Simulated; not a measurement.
# Cu2S4SnFe, LDA with spin-orbit coupling: a self-consistent calculation at fixed positions

Program: an electronic-structure code (development build), plane waves with its own PAW datasets. The cell is strained, with displaced atoms. It was generated, and needn't be a real material.

## Input

Lengths are in Å, energies in eV and positions fractional. Keys for the starting density, mixing and convergence are left out.

```yaml
crystal:
  lattice:
    - [5.503081, -0.010444, 0.035482]
    - [-0.010444, 5.484682, -0.049697]
    - [0.035482, -0.049697, 5.390712]
  atoms:
    - { symbol: Cu, position: [0.013491, 0.496111, 0.499357], spin: 1, spin_axis: [0.00658, -0.00922, 0.99994] }
    - { symbol: Cu, position: [0.468005, 0.035075, 0.566982], spin: 1, spin_axis: [0.00658, -0.00922, 0.99994] }
    - { symbol: S, position: [0.260258, 0.203325, 0.210125] }
    - { symbol: S, position: [0.274471, 0.7452, 0.737989] }
    - { symbol: S, position: [0.730283, 0.705694, 0.241343] }
    - { symbol: S, position: [0.787882, 0.261768, 0.736489] }
    - { symbol: Sn, position: [1.4e-05, 0.977358, 0.987688] }
    - { symbol: Fe, position: [0.50117, 0.5555, 0.016639], spin: 4, spin_axis: [0.00658, -0.00922, 0.99994] }
kpoints:
  mp_grid: { grid: [3, 4, 4], shift: [0.5, 0.5, 0.5] }
magnetization:
  noncollinear: true
  spin_orbit: true
scf:
  occupations: { method: gaussian, width: 0.0881 }
hamiltonian:
  pseudopotentials: { kind: paw_fr }
  xc: lda
basis:
  ecutwfc: 420
```

## Result

- Free energy: -26892.2448 eV per cell, -3361.5306 eV per atom (its zero depends on the PAW datasets)
- Energy extrapolated to zero smearing: -26892.2392 eV per cell
- Valence electrons: 92
- k-points at the start of the run: 48
- Spin: spinor wavefunctions
- Total spin moment of the cell: about (-1.6, 3.6, 0.0) μB

Electrons near each atom are the smooth valence density's integral over a sphere (radii in Å: Cu 1.40, S 1.32, Sn 1.40, Fe 1.40). The spheres may overlap, only waves up to 11 Å⁻¹ are summed, and the values aren't ionic charges. The spin moments are the program's own, under a smooth weight round each atom that overlaps its neighbours', so an atom can show some of a neighbour's spin and they needn't add up to the total.

| Atom | Electrons | Spin moment (x, y, z), μB |
|---|---|---|
| Cu 1 | 18.61 | -0.05, 0.11, 0.00 |
| Cu 2 | 18.65 | -0.04, 0.09, 0.00 |
| S 3 | 5.43 | -0.04, 0.08, 0.00 |
| S 4 | 5.60 | -0.04, 0.11, 0.00 |
| S 5 | 5.65 | -0.11, 0.25, 0.00 |
| S 6 | 5.40 | -0.04, 0.08, 0.00 |
| Sn 7 | 12.56 | -0.01, 0.01, 0.00 |
| Fe 8 | 15.85 | -1.11, 2.59, -0.02 |

Long-wave Fourier components of the smooth valence density, as the integral over the cell of the density times exp(-iG·r), in electrons:

| h k l | d, Å | Re | Im |
|---|---|---|---|
| 1 0 0 | 5.503 | -2.95 | -4.91 |
| 0 1 0 | 5.484 | -2.82 | 2.25 |
| 0 0 1 | 5.390 | -7.00 | 6.49 |
| 1 -1 0 | 3.891 | -9.04 | -2.46 |
| 0 1 -1 | 3.880 | -2.31 | 0.62 |
| 1 1 0 | 3.877 | -10.3 | -5.75 |
| 1 0 1 | 3.876 | -3.38 | 0.26 |
| 1 0 -1 | 3.826 | -6.31 | 7.02 |
| 0 1 1 | 3.809 | 1.39 | 16.6 |
| 1 -1 1 | 3.189 | 48.6 | -10.9 |
| 1 1 -1 | 3.153 | 47.5 | -8.41 |
| 1 1 1 | 3.142 | 45.0 | 0.00 |
| 1 -1 -1 | 3.122 | 46.7 | 23.0 |
| 2 0 0 | 2.751 | 36.6 | 4.34 |

This state isn't known to be the ground state.
